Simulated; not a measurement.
# Pd2Sc4Se8, a composed functional +U: a self-consistent calculation at fixed positions

Program: an electronic-structure code (development build), plane waves with its own PAW datasets. The cell is a known structure type with other elements put in, then strained and with its atoms displaced. It was generated, and needn't be a real material.

## Input

Lengths are in Å, energies in eV and positions fractional. Keys for the starting density, mixing and convergence are left out.

```yaml
crystal:
  lattice:
    - [-0.062477, 5.414914, 5.393132]
    - [5.32841, 0.002262, 5.328393]
    - [5.355821, 5.377586, -0.02515]
  atoms:
    - { symbol: Pd, position: [0.114078, 0.132134, 0.128944] }
    - { symbol: Pd, position: [0.881682, 0.866148, 0.88087] }
    - { symbol: Sc, position: [0.498285, 0.498784, 0.504404] }
    - { symbol: Sc, position: [0.001727, 0.500342, 0.500729] }
    - { symbol: Sc, position: [0.510599, 0.501789, 0.992996] }
    - { symbol: Sc, position: [0.502943, 0.001601, 0.493111] }
    - { symbol: Se, position: [0.260856, 0.256171, 0.256323] }
    - { symbol: Se, position: [0.273421, 0.74268, 0.738108] }
    - { symbol: Se, position: [0.253545, 0.260932, 0.725095] }
    - { symbol: Se, position: [0.746093, 0.272565, 0.735123] }
    - { symbol: Se, position: [0.722255, 0.257169, 0.261205] }
    - { symbol: Se, position: [0.733769, 0.749084, 0.739676] }
    - { symbol: Se, position: [0.26535, 0.732364, 0.250339] }
    - { symbol: Se, position: [0.749009, 0.73679, 0.278319] }
kpoints:
  mp_grid: { grid: [3, 3, 3], shift: [0.5, 0.0, 0.0] }
magnetization:
  spin_polarized: false
scf:
  occupations: { method: gaussian, width: 0.2305 }
  lower_state_search: "off"
hamiltonian:
  pseudopotentials: { kind: paw }
  xc: { exchange: r2scan, correlation: pbe }
  hubbard:
    projectors: all-electron-ortho-atomic
    sites: [{ species: Pd, l: d, u_eff: 2.66 }]
basis:
  ecutwfc: 500
```

## Result

- Free energy: -66370.4203 eV per cell, -4740.7443 eV per atom (its zero depends on the PAW datasets)
- Energy extrapolated to zero smearing: -66370.2772 eV per cell
- Valence electrons: 208
- k-points at the start of the run: 14
- Spin: not polarised

Electrons near each atom are the smooth valence density's integral over a sphere (radii in Å: Pd 1.40, Sc 1.40, Se 1.40). The spheres may overlap, only waves up to 11 Å⁻¹ are summed, and the values aren't ionic charges.

| Atom | Electrons |
|---|---|
| Pd 1 | 17.31 |
| Pd 2 | 17.29 |
| Sc 3 | 9.72 |
| Sc 4 | 9.71 |
| Sc 5 | 9.69 |
| Sc 6 | 9.74 |
| Se 7 | 15.23 |
| Se 8 | 15.25 |
| Se 9 | 15.24 |
| Se 10 | 15.23 |
| Se 11 | 15.28 |
| Se 12 | 15.25 |
| Se 13 | 15.21 |
| Se 14 | 15.25 |

Eigenvalues of the Hubbard occupation matrices (for one spin):

- Pd 1 4d: 0.86 0.89 0.90 0.98 0.98
- Pd 2 4d: 0.87 0.89 0.90 0.98 0.98

Long-wave Fourier components of the smooth valence density, as its integral over the cell times exp(-iG·r), in electrons:

| h k l | d, Å | Re | Im |
|---|---|---|---|
| 1 0 0 | 6.276 | -3.85 | 0.87 |
| 0 0 1 | 6.219 | -5.50 | -0.42 |
| 1 1 1 | 6.180 | 4.63 | 0.07 |
| 0 1 0 | 6.176 | -4.75 | 0.13 |
| 1 0 1 | 5.395 | 1.92 | -0.80 |
| 0 1 1 | 5.373 | -1.30 | 0.00 |
| 1 1 0 | 5.373 | 0.12 | -1.19 |
| 1 0 -1 | 3.831 | 28.1 | -0.37 |
| 2 1 1 | 3.821 | -28.2 | 3.54 |
| 1 -1 0 | 3.819 | 27.8 | 0.58 |
| 1 1 2 | 3.795 | -28.3 | -0.66 |
| 0 1 -1 | 3.793 | 28.1 | 2.40 |
| 1 2 1 | 3.768 | -27.6 | -0.23 |
| 2 0 1 | 3.268 | -22.3 | -0.48 |

This state isn't known to be the ground state.
